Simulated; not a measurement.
# Ge4Ru4Yb2, r2SCAN +U: a self-consistent calculation at fixed positions

Program: an electronic-structure code (development build), plane waves with its own PAW datasets. The cell matches entry 1538038 of the Crystallography Open Database, at 1.012 times its volume per atom.

## Input

Lengths are in Å, energies in eV and positions fractional. Keys for the starting density, mixing and convergence are left out.

```yaml
crystal:
  lattice:
    - [0.0, 0.0, 9.80279892]
    - [-4.22013355, 4.22013355, 0.0]
    - [2.11006678, 2.11006678, -4.90139946]
  atoms:
    - { symbol: Ge, position: [0.375, 0.0, 0.0] }
    - { symbol: Ge, position: [0.875, 0.5, 0.0] }
    - { symbol: Ge, position: [0.125, 0.5, 0.0] }
    - { symbol: Ge, position: [0.625, 0.0, 0.0] }
    - { symbol: Ru, position: [0.0, 0.75, 0.5], spin: 2.0 }
    - { symbol: Ru, position: [0.5, 0.25, 0.5], spin: 2.0 }
    - { symbol: Ru, position: [0.0, 0.25, 0.5], spin: 2.0 }
    - { symbol: Ru, position: [0.5, 0.75, 0.5], spin: 2.0 }
    - { symbol: Yb, position: [0.0, 0.0, 0.0], spin: 1.0 }
    - { symbol: Yb, position: [0.5, 0.5, 0.0], spin: 1.0 }
kpoints:
  mp_grid: { grid: [4, 3, 6], shift: [0.5, 0.5, 0.5] }
magnetization:
  spin_polarized: true
scf:
  occupations: { method: cold, width: 0.0313 }
hamiltonian:
  pseudopotentials: { kind: paw }
  xc: r2scan
  hubbard:
    projectors: all-electron-ortho-atomic
    sites: [{ species: Yb, l: f, u_eff: 6.89 }]
basis:
  ecutwfc: 500
```

## Result

- Free energy: -68390.8145 eV per cell, -6839.0814 eV per atom (its zero depends on the PAW datasets)
- Energy extrapolated to zero smearing: -68390.8147 eV per cell
- Valence electrons: 168
- k-points at the start of the run: 24
- Spin: collinear
- Total spin moment of the cell: about 0.3 μB

Electrons near each atom are the smooth valence density's integral over a sphere (radii in Å: Ge 1.40, Ru 1.40, Yb 1.40). The spheres may overlap, only waves up to 11 Å⁻¹ are summed, and the values aren't ionic charges. The spin moments are the program's own, from other spheres that don't overlap.

| Atom | Electrons | Spin moment, μB |
|---|---|---|
| Ge 1 | 13.54 | 0.00 |
| Ge 2 | 13.54 | 0.00 |
| Ge 3 | 13.54 | 0.00 |
| Ge 4 | 13.54 | 0.00 |
| Ru 5 | 15.41 | 0.05 |
| Ru 6 | 15.41 | 0.05 |
| Ru 7 | 15.41 | 0.05 |
| Ru 8 | 15.41 | 0.05 |
| Yb 9 | 22.13 | 0.00 |
| Yb 10 | 22.13 | 0.00 |

Long-wave Fourier components of the smooth valence density, as its integral over the cell times exp(-iG·r), in electrons:

| h k l | d, Å | Re | Im |
|---|---|---|---|
| 2 0 -1 | 4.901 | -12.0 | 0.00 |
| 1 1 0 | 3.876 | 6.47 | 0.00 |
| 1 1 -1 | 3.876 | 6.47 | 0.00 |
| 1 -1 0 | 3.876 | 6.47 | 0.00 |
| 1 -1 -1 | 3.876 | 6.47 | 0.00 |
| 0 0 1 | 2.984 | 33.1 | 0.00 |
| 0 2 0 | 2.984 | 33.1 | 0.00 |
| 3 1 -2 | 2.584 | 55.1 | 0.00 |
| 3 1 -1 | 2.584 | 55.1 | 0.00 |
| 3 -1 -2 | 2.584 | 55.1 | 0.00 |
| 3 -1 -1 | 2.584 | 55.1 | 0.00 |
| 2 0 0 | 2.549 | 62.4 | 0.00 |
| 2 0 -2 | 2.549 | 62.4 | 0.00 |
| 2 2 -1 | 2.549 | 62.4 | 0.00 |

This state isn't known to be the ground state.
